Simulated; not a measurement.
# Lu2Cl2O3H4, r2SCAN: a self-consistent calculation at fixed positions

Program: an electronic-structure code (development build), plane waves with its own PAW datasets. The cell is a crystal's, with a point defect. It was generated, and needn't be a real material.

## Input

Lengths are in Å, energies in eV and positions fractional. Keys for the starting density, mixing and convergence are left out.

```yaml
crystal:
  lattice:
    - [5.982617, -0.019516, 0.028072]
    - [-0.011088, 3.486947, 0.011852]
    - [-1.602722, 0.026677, 6.185965]
  atoms:
    - { symbol: Lu, position: [0.297056, 0.266694, 0.111195] }
    - { symbol: Lu, position: [0.717637, 0.753233, 0.880906] }
    - { symbol: Cl, position: [0.250604, 0.770081, 0.426627] }
    - { symbol: Cl, position: [0.775359, 0.272971, 0.587809] }
    - { symbol: O, position: [0.893339, 0.235493, 0.097951] }
    - { symbol: H, position: [0.130133, 0.741752, 0.761269] }
    - { symbol: H, position: [0.865139, 0.231379, 0.23698] }
    - { symbol: O, position: [0.531494, 0.748635, 0.156508] }
    - { symbol: O, position: [0.459081, 0.258633, 0.840161] }
    - { symbol: H, position: [0.65108, 0.764486, 0.300712] }
    - { symbol: H, position: [0.353541, 0.267148, 0.711974] }
kpoints:
  mp_grid: { grid: [3, 5, 3], shift: [0.5, 0.0, 0.5] }
magnetization:
  spin_polarized: false
scf:
  occupations: { method: fermi_dirac }
  lower_state_search: "off"
hamiltonian:
  pseudopotentials: { kind: paw }
  xc: r2scan
total_charge: 1
basis:
  ecutwfc: 500
```

## Result

- Free energy: -33444.8225 eV per cell, -3040.4384 eV per atom (its zero depends on the PAW datasets)
- Energy extrapolated to zero smearing: -33444.7613 eV per cell
- Valence electrons: 85
- k-points at the start of the run: 23
- Spin: not polarised

Electrons near each atom are the smooth valence density's integral over a sphere (radii in Å: Lu 1.40, Cl 1.28, O 0.95, H 0.66). The spheres may overlap, only waves up to 11 Å⁻¹ are summed, and the values aren't ionic charges.

| Atom | Electrons |
|---|---|
| Lu 1 | 22.87 |
| Lu 2 | 22.85 |
| Cl 3 | 6.20 |
| Cl 4 | 6.23 |
| O 5 | 5.91 |
| H 6 | 0.47 |
| H 7 | 1.10 |
| O 8 | 5.90 |
| O 9 | 6.00 |
| H 10 | 0.91 |
| H 11 | 1.23 |

Long-wave Fourier components of the smooth valence density, as its integral over the cell times exp(-iG·r), in electrons:

| h k l | d, Å | Re | Im |
|---|---|---|---|
| 0 0 1 | 6.193 | 33.4 | -1.80 |
| 1 0 0 | 5.798 | -16.3 | 3.57 |
| 1 0 -1 | 4.874 | 15.3 | 3.62 |
| 1 0 1 | 3.792 | -33.2 | 1.52 |
| 0 1 0 | 3.487 | -1.49 | -4.71 |
| 0 0 2 | 3.097 | 3.93 | -4.54 |
| 1 0 -2 | 3.063 | 26.5 | 1.49 |
| 0 1 1 | 3.047 | -15.4 | -4.08 |
| 0 1 -1 | 3.030 | 13.5 | -4.70 |
| 1 -1 0 | 2.994 | 26.4 | 4.12 |
| 1 1 0 | 2.982 | -24.4 | -0.98 |
| 2 0 -1 | 2.916 | -20.6 | 7.67 |
| 2 0 0 | 2.899 | -27.3 | 8.55 |
| 1 -1 -1 | 2.848 | 23.3 | 1.74 |

This state isn't known to be the ground state.
